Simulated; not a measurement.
# CrF6Li2, LDA: a self-consistent calculation at fixed positions

Program: an electronic-structure code (development build), plane waves with its own PAW datasets. The cell is a known structure type with other elements put in, at an estimated volume. It was generated, and needn't be a real material.

## Input

Lengths are in Å, energies in eV and positions fractional. Keys for the starting density, mixing and convergence are left out.

```yaml
crystal:
  lattice:
    - [2.45058702, 4.24453803, 0.0]
    - [-2.45058702, 4.24453803, 0.0]
    - [0.0, 0.0, 4.59044694]
  atoms:
    - { symbol: Cr, position: [0.0, 0.0, 0.0] }
    - { symbol: F, position: [0.6724, 0.3276, 0.255] }
    - { symbol: F, position: [0.0, 0.6724, 0.255] }
    - { symbol: F, position: [0.3276, 0.0, 0.255] }
    - { symbol: F, position: [0.0, 0.3276, 0.745] }
    - { symbol: F, position: [0.3276, 0.6724, 0.745] }
    - { symbol: F, position: [0.6724, 0.0, 0.745] }
    - { symbol: Li, position: [0.3333, 0.3334, 0.5] }
    - { symbol: Li, position: [0.6667, 0.6666, 0.5] }
kpoints:
  mp_grid: { grid: [4, 4, 4], shift: [0.0, 0.0, 0.5] }
magnetization:
  spin_polarized: false
scf:
  occupations: { method: fermi_dirac, width: 0.0344 }
  lower_state_search: "off"
hamiltonian:
  pseudopotentials: { kind: paw }
  xc: lda
basis:
  ecutwfc: 420
```

## Result

- Free energy: -8494.2421 eV per cell, -943.8047 eV per atom (its zero depends on the PAW datasets)
- Energy extrapolated to zero smearing: -8494.1937 eV per cell
- Valence electrons: 62
- k-points at the start of the run: 20
- Spin: not polarised

Electrons near each atom are the smooth valence density's integral over a sphere (radii in Å: Cr 1.40, F 0.96, Li 1.40). The spheres may overlap, only waves up to 11 Å⁻¹ are summed, and the values aren't ionic charges.

| Atom | Electrons |
|---|---|
| Cr 1 | 13.55 |
| F 2 | 6.63 |
| F 3 | 6.63 |
| F 4 | 6.63 |
| F 5 | 6.63 |
| F 6 | 6.63 |
| F 7 | 6.63 |
| Li 8 | 3.63 |
| Li 9 | 3.63 |

Long-wave Fourier components of the smooth valence density, as its integral over the cell times exp(-iG·r), in electrons:

| h k l | d, Å | Re | Im |
|---|---|---|---|
| 0 0 1 | 4.590 | 5.49 | 0.00 |
| 0 1 0 | 4.245 | 9.42 | 0.00 |
| 1 0 0 | 4.245 | 9.42 | 0.00 |
| 1 1 0 | 4.245 | 9.42 | 0.00 |
| 0 1 1 | 3.116 | 11.1 | 0.00 |
| 0 1 -1 | 3.116 | 11.1 | 0.00 |
| 1 0 1 | 3.116 | 11.1 | 0.00 |
| 1 0 -1 | 3.116 | 11.1 | 0.00 |
| 1 1 1 | 3.116 | 11.1 | 0.00 |
| 1 1 -1 | 3.116 | 11.1 | 0.00 |
| 1 2 0 | 2.451 | -3.04 | 0.00 |
| 1 -1 0 | 2.451 | -3.04 | 0.00 |
| 2 1 0 | 2.451 | -3.04 | 0.00 |
| 0 0 2 | 2.295 | -16.3 | 0.00 |

This state isn't known to be the ground state.
